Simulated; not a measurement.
# LaIr3B2, LDA with spin-orbit coupling: a self-consistent calculation at fixed positions

Program: an electronic-structure code (development build), plane waves with its own PAW datasets. The cell matches entry 1510723 of the Crystallography Open Database, at 1.036 times its volume per atom.

## Input

Lengths are in Å, energies in eV and positions fractional. Keys for the starting density, mixing and convergence are left out.

```yaml
crystal:
  lattice:
    - [5.608759, 0.0, 0.0]
    - [-2.804379, 4.857329, 0.0]
    - [0.0, 0.0, 3.152966]
  atoms:
    - { symbol: La, position: [0.0, 0.0, 0.0] }
    - { symbol: Ir, position: [0.5, 0.0, 0.5] }
    - { symbol: Ir, position: [0.5, 0.5, 0.5] }
    - { symbol: Ir, position: [0.0, 0.5, 0.5] }
    - { symbol: B, position: [0.3333, 0.6667, 0.0] }
    - { symbol: B, position: [0.6666, 0.3333, 0.0] }
kpoints:
  mp_grid: { grid: [4, 4, 6], shift: [0.0, 0.0, 0.0] }
magnetization:
  noncollinear: true
  spin_orbit: true
scf:
  occupations: { method: fermi_dirac }
hamiltonian:
  pseudopotentials: { kind: paw_fr }
  xc: lda
basis:
  ecutwfc: 420
```

## Result

- Free energy: -41466.4222 eV per cell, -6911.0704 eV per atom (its zero depends on the PAW datasets)
- Energy extrapolated to zero smearing: -41466.3741 eV per cell
- Valence electrons: 68
- k-points at the start of the run: 28
- Spin: spinor wavefunctions, with every site's spin moment under 0.01 μB

Electrons near each atom are the smooth valence density's integral over a sphere (radii in Å: La 1.40, Ir 1.40, B 1.15). The spheres may overlap, only waves up to 11 Å⁻¹ are summed, and the values aren't ionic charges.

| Atom | Electrons |
|---|---|
| La 1 | 8.34 |
| Ir 2 | 16.21 |
| Ir 3 | 16.20 |
| Ir 4 | 16.20 |
| B 5 | 3.00 |
| B 6 | 3.00 |

Long-wave Fourier components of the smooth valence density, as its integral over the cell times exp(-iG·r), in electrons:

| h k l | d, Å | Re | Im |
|---|---|---|---|
| 0 1 0 | 4.857 | -8.66 | 0.00 |
| 1 0 0 | 4.857 | -8.67 | 0.00 |
| 1 -1 0 | 4.857 | -8.67 | 0.00 |
| 0 0 1 | 3.153 | -23.9 | 0.00 |
| 1 1 0 | 2.804 | -3.57 | 0.00 |
| 1 -2 0 | 2.804 | -3.57 | 0.00 |
| 2 -1 0 | 2.804 | -3.57 | 0.00 |
| 0 1 1 | 2.645 | 10.7 | 0.00 |
| 0 1 -1 | 2.645 | 10.7 | 0.00 |
| 1 0 1 | 2.645 | 10.7 | 0.00 |
| 1 0 -1 | 2.645 | 10.7 | 0.00 |
| 1 -1 1 | 2.645 | 10.7 | 0.00 |
| 1 -1 -1 | 2.645 | 10.7 | 0.00 |
| 0 2 0 | 2.429 | 24.8 | 0.00 |

This state isn't known to be the ground state.
